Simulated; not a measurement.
# Sn2Ni2Cu4, PBE with spin-orbit coupling: a self-consistent calculation at fixed positions

Program: an electronic-structure code (development build), plane waves with its own PAW datasets. The cell matches entry 1525227 of the Crystallography Open Database, at 1.042 times its volume per atom.

## Input

Lengths are in Å, energies in eV and positions fractional. Keys for the starting density, mixing and convergence are left out.

```yaml
crystal:
  lattice:
    - [3.02332007, 3.02332007, 6.04664014]
    - [-3.02332007, 3.02332007, 0.0]
    - [3.02332007, 3.02332007, 0.0]
  atoms:
    - { symbol: Sn, position: [0.0, 0.0, 0.0] }
    - { symbol: Sn, position: [0.5, 0.5, 0.0] }
    - { symbol: Ni, position: [0.0, 0.5, 0.5], spin: 2, spin_axis: [0.70711, 0.70711, 0.0] }
    - { symbol: Ni, position: [0.5, 0.0, 0.5], spin: 2, spin_axis: [0.70711, 0.70711, 0.0] }
    - { symbol: Cu, position: [0.25, 0.0, 0.25], spin: 1, spin_axis: [0.70711, 0.70711, 0.0] }
    - { symbol: Cu, position: [0.75, 0.5, 0.25], spin: 1, spin_axis: [0.70711, 0.70711, 0.0] }
    - { symbol: Cu, position: [0.25, 0.5, 0.75], spin: 1, spin_axis: [0.70711, 0.70711, 0.0] }
    - { symbol: Cu, position: [0.75, 0.0, 0.75], spin: 1, spin_axis: [0.70711, 0.70711, 0.0] }
kpoints:
  mp_grid: { grid: [3, 4, 5], shift: [0.0, 0.0, 0.5] }
magnetization:
  noncollinear: true
  spin_orbit: true
scf:
  occupations: { method: fermi_dirac }
hamiltonian:
  pseudopotentials: { kind: paw_fr }
  xc: pbe
basis:
  ecutwfc: 420
```

## Result

- Free energy: -50234.5545 eV per cell, -6279.3193 eV per atom (its zero depends on the PAW datasets)
- Energy extrapolated to zero smearing: -50234.4892 eV per cell
- Valence electrons: 140
- k-points at the start of the run: 24
- Spin: spinor wavefunctions, with every site's spin moment under 0.01 μB

Electrons near each atom are the smooth valence density's integral over a sphere (radii in Å: Sn 1.40, Ni 1.38, Cu 1.40). The spheres may overlap, only waves up to 11 Å⁻¹ are summed, and the values aren't ionic charges.

| Atom | Electrons |
|---|---|
| Sn 1 | 12.55 |
| Sn 2 | 12.55 |
| Ni 3 | 17.65 |
| Ni 4 | 17.65 |
| Cu 5 | 18.76 |
| Cu 6 | 18.76 |
| Cu 7 | 18.76 |
| Cu 8 | 18.76 |

Long-wave Fourier components of the smooth valence density, as its integral over the cell times exp(-iG·r), in electrons:

| h k l | d, Å | Re | Im |
|---|---|---|---|
| 0 0 1 | 3.491 | -10.8 | 0.00 |
| 1 1 0 | 3.491 | -10.8 | 0.00 |
| 1 -1 0 | 3.491 | -10.8 | 0.00 |
| 2 0 1 | 3.491 | -10.8 | 0.00 |
| 1 1 1 | 3.023 | -14.7 | 0.00 |
| 1 -1 1 | 3.023 | -14.7 | 0.00 |
| 2 0 0 | 3.023 | -14.7 | 0.00 |
| 0 2 0 | 2.138 | 81.2 | 0.00 |
| 1 1 -1 | 2.138 | 81.2 | 0.00 |
| 1 -1 -1 | 2.138 | 81.2 | 0.00 |
| 2 0 2 | 2.138 | 81.2 | 0.00 |
| 3 1 1 | 2.138 | 81.2 | 0.00 |
| 3 -1 1 | 2.138 | 81.2 | 0.00 |
| 0 2 1 | 1.823 | -10.2 | 0.00 |

This state isn't known to be the ground state.
